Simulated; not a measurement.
# Cu4P4Li8O, PBE: a self-consistent calculation at fixed positions

Program: an electronic-structure code (development build), plane waves with its own PAW datasets. The cell is a crystal's, with a point defect. It was generated, and needn't be a real material.

## Input

Lengths are in Å, energies in eV and positions fractional. Keys for the starting density, mixing and convergence are left out.

```yaml
crystal:
  lattice:
    - [6.043621, 3.472763, -0.004414]
    - [-2.015248, 3.473988, 0.010671]
    - [-0.014362, 0.015171, 7.659289]
  atoms:
    - { symbol: Cu, position: [0.001733, 0.974559, 0.269865] }
    - { symbol: Cu, position: [0.482589, 0.482339, 0.247668] }
    - { symbol: Cu, position: [0.017676, 0.97819, 0.759405] }
    - { symbol: Cu, position: [0.500237, 0.515522, 0.75912] }
    - { symbol: P, position: [0.323446, 0.979805, 0.252735] }
    - { symbol: P, position: [0.843652, 0.525141, 0.248707] }
    - { symbol: P, position: [0.172524, 0.465782, 0.733683] }
    - { symbol: P, position: [0.6778, 0.991755, 0.747753] }
    - { symbol: Li, position: [0.295949, 0.021242, 0.567887] }
    - { symbol: Li, position: [0.834675, 0.501707, 0.575452] }
    - { symbol: Li, position: [0.174579, 0.500011, 0.070915] }
    - { symbol: Li, position: [0.682441, 0.006867, 0.075113] }
    - { symbol: Li, position: [0.329634, 0.987594, 0.913469] }
    - { symbol: Li, position: [0.844561, 0.456345, 0.918866] }
    - { symbol: Li, position: [0.169763, 0.499025, 0.411711] }
    - { symbol: Li, position: [0.669139, 0.96674, 0.425629] }
    - { symbol: O, position: [0.970607, 0.951293, 0.494715] }
kpoints:
  mp_grid: { grid: [3, 5, 3], shift: [0.0, 0.0, 0.5] }
magnetization:
  spin_polarized: false
scf:
  occupations: { method: cold, width: 0.0263 }
  lower_state_search: "off"
hamiltonian:
  pseudopotentials: { kind: paw }
  xc: pbe
basis:
  ecutwfc: 420
```

## Result

- Free energy: -31734.3862 eV per cell, -1866.7286 eV per atom (its zero depends on the PAW datasets)
- Energy extrapolated to zero smearing: -31734.3858 eV per cell
- Valence electrons: 126
- k-points at the start of the run: 23
- Spin: not polarised

Electrons near each atom are the smooth valence density's integral over a sphere (radii in Å: Cu 1.40, P 1.39, Li 1.40, O 0.95). The spheres may overlap, only waves up to 11 Å⁻¹ are summed, and the values aren't ionic charges.

| Atom | Electrons |
|---|---|
| Cu 1 | 19.59 |
| Cu 2 | 18.67 |
| Cu 3 | 18.93 |
| Cu 4 | 18.70 |
| P 5 | 4.80 |
| P 6 | 4.78 |
| P 7 | 4.81 |
| P 8 | 4.66 |
| Li 9 | 3.05 |
| Li 10 | 3.03 |
| Li 11 | 2.89 |
| Li 12 | 2.85 |
| Li 13 | 2.96 |
| Li 14 | 2.93 |
| Li 15 | 3.12 |
| Li 16 | 2.98 |
| O 17 | 5.69 |

Long-wave Fourier components of the smooth valence density, as its integral over the cell times exp(-iG·r), in electrons:

| h k l | d, Å | Re | Im |
|---|---|---|---|
| 0 0 1 | 7.659 | -6.24 | -0.07 |
| 1 0 0 | 6.970 | 7.09 | -3.60 |
| 1 0 -1 | 5.158 | -7.58 | -0.32 |
| 1 0 1 | 5.152 | -8.40 | -0.94 |
| 0 1 0 | 4.016 | 4.80 | 6.15 |
| 0 0 2 | 3.830 | -59.4 | 7.54 |
| 0 1 1 | 3.565 | -7.95 | -1.89 |
| 0 1 -1 | 3.549 | -5.37 | -2.32 |
| 1 -1 0 | 3.486 | 54.6 | -4.64 |
| 2 0 0 | 3.485 | 51.1 | 1.46 |
| 1 1 0 | 3.474 | 52.9 | 6.35 |
| 1 0 -2 | 3.358 | 4.99 | 0.48 |
| 1 0 2 | 3.355 | 5.54 | 8.53 |
| 1 -1 -1 | 3.179 | -4.18 | 1.27 |

This state isn't known to be the ground state.
